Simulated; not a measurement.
# FeO3Ba, PBE with spin-orbit coupling: a self-consistent calculation at fixed positions

Program: an electronic-structure code (development build), plane waves with its own PAW datasets. The cell is strained, with displaced atoms. It was generated, and needn't be a real material.

## Input

Lengths are in Å, energies in eV and positions fractional. Keys for the starting density, mixing and convergence are left out.

```yaml
crystal:
  lattice:
    - [4.119856, 0.038814, 0.100226]
    - [0.038814, 4.086727, 0.036447]
    - [0.100226, 0.036447, 4.060351]
  atoms:
    - { symbol: Fe, position: [0.522654, 0.54443, 0.52536], spin: 4, spin_axis: [0.68843, -0.72484, -0.02579] }
    - { symbol: O, position: [0.485822, 0.460076, 0.021311] }
    - { symbol: O, position: [0.025513, 0.497277, 0.500122] }
    - { symbol: O, position: [0.499054, 0.971329, 0.522074] }
    - { symbol: Ba, position: [0.986567, 0.984701, 0.994039] }
kpoints:
  mp_grid: { grid: [5, 5, 5], shift: [0.0, 0.5, 0.0] }
magnetization:
  noncollinear: true
  spin_orbit: true
scf:
  occupations: { method: fermi_dirac }
hamiltonian:
  pseudopotentials: { kind: paw_fr }
  xc: pbe
basis:
  ecutwfc: 420
```

## Result

- Free energy: -12138.9522 eV per cell, -2427.7904 eV per atom (its zero depends on the PAW datasets)
- Energy extrapolated to zero smearing: -12138.9268 eV per cell
- Valence electrons: 44
- k-points at the start of the run: 125
- Spin: spinor wavefunctions
- Total spin moment of the cell: about (3.8, 0.2, 0.1) μB

Electrons near each atom are the smooth valence density's integral over a sphere (radii in Å: Fe 1.40, O 0.95, Ba 1.40). The spheres may overlap, only waves up to 11 Å⁻¹ are summed, and the values aren't ionic charges. The spin moments are the program's own, under a smooth weight round each atom that overlaps its neighbours', so an atom can show some of a neighbour's spin and they needn't add up to the total.

| Atom | Electrons | Spin moment (x, y, z), μB |
|---|---|---|
| Fe 1 | 16.04 | 3.02, 0.16, 0.04 |
| O 2 | 5.56 | 0.30, 0.02, 0.00 |
| O 3 | 5.57 | 0.32, 0.02, 0.00 |
| O 4 | 5.64 | 0.57, 0.03, 0.01 |
| Ba 5 | 7.40 | 0.01, 0.00, 0.00 |

Long-wave Fourier components of the smooth valence density, as the integral over the cell of the density times exp(-iG·r), in electrons:

| h k l | d, Å | Re | Im |
|---|---|---|---|
| 1 0 0 | 4.116 | -12.5 | 0.96 |
| 0 1 0 | 4.086 | -12.1 | 3.64 |
| 0 0 1 | 4.056 | -12.4 | 2.27 |
| 1 0 1 | 2.962 | 9.47 | -2.57 |
| 1 1 0 | 2.926 | 8.73 | -2.69 |
| 0 1 1 | 2.904 | 8.77 | -4.92 |
| 1 -1 0 | 2.873 | 9.69 | 2.31 |
| 0 1 -1 | 2.854 | 10.1 | -4.07 |
| 1 0 -1 | 2.821 | 9.62 | 0.68 |
| 1 1 1 | 2.428 | 5.09 | 6.30 |
| 1 -1 1 | 2.369 | 2.96 | -2.63 |
| 1 1 -1 | 2.322 | 2.84 | 5.05 |
| 1 -1 -1 | 2.321 | 3.49 | -3.77 |
| 2 0 0 | 2.058 | 18.4 | -2.64 |

This state isn't known to be the ground state.
